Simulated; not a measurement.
# I2Sb2Se4Mn2, a composed functional: a self-consistent calculation at fixed positions

Program: an electronic-structure code (development build), plane waves with its own PAW datasets. The cell is disordered. It was generated, and needn't be a real material.

## Input

Lengths are in Å, energies in eV and positions fractional. Keys for the starting density, mixing and convergence are left out.

```yaml
crystal:
  lattice:
    - [6.344636, -0.189812, -0.731781]
    - [0.321647, 6.616001, -1.292718]
    - [0.768142, -0.641924, 7.157132]
  atoms:
    - { symbol: I, position: [0.853972, 0.536674, 0.734198] }
    - { symbol: I, position: [0.436611, 0.314262, 0.441404] }
    - { symbol: Sb, position: [0.212254, 0.771434, 0.548387] }
    - { symbol: Sb, position: [0.969279, 0.126401, 0.392933] }
    - { symbol: Se, position: [0.678989, 0.979678, 0.681086] }
    - { symbol: Se, position: [0.026856, 0.959729, 0.953574] }
    - { symbol: Se, position: [0.300734, 0.247366, 0.831246] }
    - { symbol: Se, position: [0.100387, 0.604715, 0.118348] }
    - { symbol: Mn, position: [0.710113, 0.333468, 0.070715] }
    - { symbol: Mn, position: [0.569552, 0.816603, 0.245835] }
kpoints:
  mp_grid: { grid: [3, 3, 3], shift: [0.0, 0.5, 0.5] }
magnetization:
  spin_polarized: false
scf:
  occupations: { method: fermi_dirac }
  lower_state_search: "off"
hamiltonian:
  pseudopotentials: { kind: paw }
  xc:
    exchange: { pbe: { weight: 1.0, kappa: 0.476, mu: 0.1772 } }
    correlation: { pbe: { weight: 1.0, beta: 0.045 } }
basis:
  ecutwfc: 420
```

## Result

- Free energy: -57406.7650 eV per cell, -5740.6765 eV per atom (its zero depends on the PAW datasets)
- Energy extrapolated to zero smearing: -57406.3752 eV per cell
- Valence electrons: 158
- k-points at the start of the run: 14
- Spin: not polarised

Electrons near each atom are the smooth valence density's integral over a sphere (radii in Å: I 1.40, Sb 1.40, Se 1.40, Mn 1.40). The spheres may overlap, only waves up to 11 Å⁻¹ are summed, and the values aren't ionic charges.

| Atom | Electrons |
|---|---|
| I 1 | 15.00 |
| I 2 | 14.97 |
| Sb 3 | 12.82 |
| Sb 4 | 12.82 |
| Se 5 | 14.67 |
| Se 6 | 14.69 |
| Se 7 | 14.64 |
| Se 8 | 14.66 |
| Mn 9 | 13.72 |
| Mn 10 | 13.71 |

Long-wave Fourier components of the smooth valence density, as its integral over the cell times exp(-iG·r), in electrons:

| h k l | d, Å | Re | Im |
|---|---|---|---|
| 0 0 1 | 6.955 | 0.06 | 6.07 |
| 0 1 0 | 6.490 | 6.36 | -6.20 |
| 1 0 0 | 6.384 | 10.6 | 3.19 |
| 0 1 -1 | 5.558 | -14.0 | -5.95 |
| 1 0 1 | 4.717 | 15.4 | 11.2 |
| 1 0 -1 | 4.689 | 18.8 | -1.87 |
| 1 1 0 | 4.646 | 3.02 | 17.0 |
| 1 -1 0 | 4.462 | -1.72 | -9.54 |
| 1 1 -1 | 4.255 | 6.32 | 16.2 |
| 0 1 1 | 4.208 | -2.32 | 4.04 |
| 1 -1 1 | 4.131 | 16.1 | -6.64 |
| 1 1 1 | 3.563 | -5.18 | -19.8 |
| 0 1 -2 | 3.485 | -26.3 | -28.1 |
| 0 0 2 | 3.477 | 0.37 | -4.09 |

This state isn't known to be the ground state.
